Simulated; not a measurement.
# Mg2Pr2, PBE +U: a self-consistent calculation at fixed positions

Program: an electronic-structure code (development build), plane waves with its own PAW datasets. The cell is strained, with displaced atoms. It was generated, and needn't be a real material.

## Input

Lengths are in Å, energies in eV and positions fractional. Keys for the starting density, mixing and convergence are left out.

```yaml
crystal:
  lattice:
    - [7.820509, 0.033491, -0.09475]
    - [0.016745, 3.864163, 0.042541]
    - [-0.047375, 0.042541, 3.897829]
  atoms:
    - { symbol: Mg, position: [0.003487, 0.012084, 0.032642] }
    - { symbol: Mg, position: [0.496045, 0.004857, 0.997025] }
    - { symbol: Pr, position: [0.255778, 0.485174, 0.515154] }
    - { symbol: Pr, position: [0.746576, 0.508811, 0.476516] }
kpoints:
  mp_grid: { grid: [3, 5, 5], shift: [0.0, 0.0, 0.0] }
magnetization:
  spin_polarized: false
scf:
  occupations: { method: fermi_dirac }
hamiltonian:
  pseudopotentials: { kind: paw }
  xc: pbe
  hubbard:
    projectors: all-electron-ortho-atomic
    sites: [{ species: Pr, l: f, u_eff: 6.69 }]
basis:
  ecutwfc: 420
```

## Result

- Free energy: -17712.7975 eV per cell, -4428.1994 eV per atom (its zero depends on the PAW datasets)
- Energy extrapolated to zero smearing: -17712.7240 eV per cell
- Valence electrons: 46
- k-points at the start of the run: 38
- Spin: not polarised

Electrons near each atom are the smooth valence density's integral over a sphere (radii in Å: Mg 1.40, Pr 1.40). The spheres may overlap, only waves up to 11 Å⁻¹ are summed, and the values aren't ionic charges.

| Atom | Electrons |
|---|---|
| Mg 1 | 8.93 |
| Mg 2 | 8.96 |
| Pr 3 | 10.38 |
| Pr 4 | 10.36 |

Eigenvalues of the Hubbard occupation matrices (for one spin):

- Pr 3 4f: 0.00 0.00 0.00 0.00 0.00 0.00 1.00
- Pr 4 4f: 0.00 0.00 0.00 0.00 0.00 0.00 1.00

Long-wave Fourier components of the smooth valence density, as its integral over the cell times exp(-iG·r), in electrons:

| h k l | d, Å | Re | Im |
|---|---|---|---|
| 1 0 0 | 7.819 | -0.66 | -0.44 |
| 2 0 0 | 3.909 | 0.77 | 0.27 |
| 0 0 1 | 3.896 | 0.75 | -1.87 |
| 0 1 0 | 3.863 | 0.90 | -1.13 |
| 1 0 -1 | 3.522 | -1.37 | 1.39 |
| 1 1 0 | 3.476 | -0.64 | -0.70 |
| 1 0 1 | 3.454 | 1.78 | -1.99 |
| 1 -1 0 | 3.451 | 1.35 | -0.04 |
| 2 0 -1 | 2.794 | 23.4 | 0.91 |
| 0 1 1 | 2.774 | 23.1 | -1.54 |
| 2 1 0 | 2.760 | 23.3 | -0.64 |
| 2 -1 0 | 2.736 | 23.0 | 0.44 |
| 2 0 1 | 2.727 | 22.6 | -1.10 |
| 0 1 -1 | 2.714 | 22.7 | 0.47 |

This state isn't known to be the ground state.
